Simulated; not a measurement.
# FeS, a composed functional: a self-consistent calculation at fixed positions

Program: an electronic-structure code (development build), plane waves with its own PAW datasets. The cell is a known structure type with other elements put in, at an estimated volume. It was generated, and needn't be a real material.

## Input

Lengths are in Å, energies in eV and positions fractional. Keys for the starting density, mixing and convergence are left out.

```yaml
crystal:
  lattice:
    - [0.0, 2.605325, 2.605325]
    - [2.605325, 0.0, 2.605325]
    - [2.605325, 2.605325, 0.0]
  atoms:
    - { symbol: Fe, position: [0.0, 0.0, 0.0], spin: 4.0 }
    - { symbol: S, position: [0.25, 0.25, 0.25] }
kpoints:
  mp_grid: { grid: [6, 6, 6], shift: [0, 0, 0] }
magnetization:
  spin_polarized: true
scf:
  occupations: { method: gaussian, width: 0.0607 }
hamiltonian:
  pseudopotentials: { kind: paw }
  xc:
    exchange: pbe
    correlation: pbe
    exx: { coeff: 0.338, omega: 0.173 }
basis:
  ecutwfc: 420
```

## Result

- Free energy: -5383.0305 eV per cell, -2691.5153 eV per atom (its zero depends on the PAW datasets)
- Energy extrapolated to zero smearing: -5383.0305 eV per cell
- Valence electrons: 22
- k-points at the start of the run: 16
- Spin: collinear
- Total spin moment of the cell: about 4.0 μB

Electrons near each atom are the smooth valence density's integral over a sphere (radii in Å: Fe 1.40, S 1.32). The spheres may overlap, only waves up to 11 Å⁻¹ are summed, and the values aren't ionic charges. The spin moments are the program's own, from other spheres that don't overlap.

| Atom | Electrons | Spin moment, μB |
|---|---|---|
| Fe 1 | 15.67 | 3.45 |
| S 2 | 5.77 | 0.12 |

Long-wave Fourier components of the smooth valence density, as the integral over the cell of the density times exp(-iG·r), in electrons:

| h k l | d, Å | Re | Im |
|---|---|---|---|
| 0 0 1 | 3.008 | 11.3 | -2.74 |
| 0 1 0 | 3.008 | 11.3 | -2.74 |
| 1 0 0 | 3.008 | 11.3 | -2.74 |
| 1 1 1 | 3.008 | 11.3 | 2.74 |
| 0 1 1 | 2.605 | 8.53 | 0.00 |
| 1 0 1 | 2.605 | 8.36 | 0.00 |
| 1 1 0 | 2.605 | 8.36 | 0.00 |
| 0 1 -1 | 1.842 | 8.12 | 0.00 |
| 1 0 -1 | 1.842 | 8.33 | 0.00 |
| 1 1 2 | 1.842 | 8.33 | 0.00 |
| 1 -1 0 | 1.842 | 8.33 | 0.00 |
| 1 2 1 | 1.842 | 8.33 | 0.00 |
| 2 1 1 | 1.842 | 8.12 | 0.00 |
| 0 1 2 | 1.571 | 6.53 | 0.01 |

This state isn't known to be the ground state. A hybrid can settle in a wrong state on a partly filled d or f shell, so these values are doubtful.
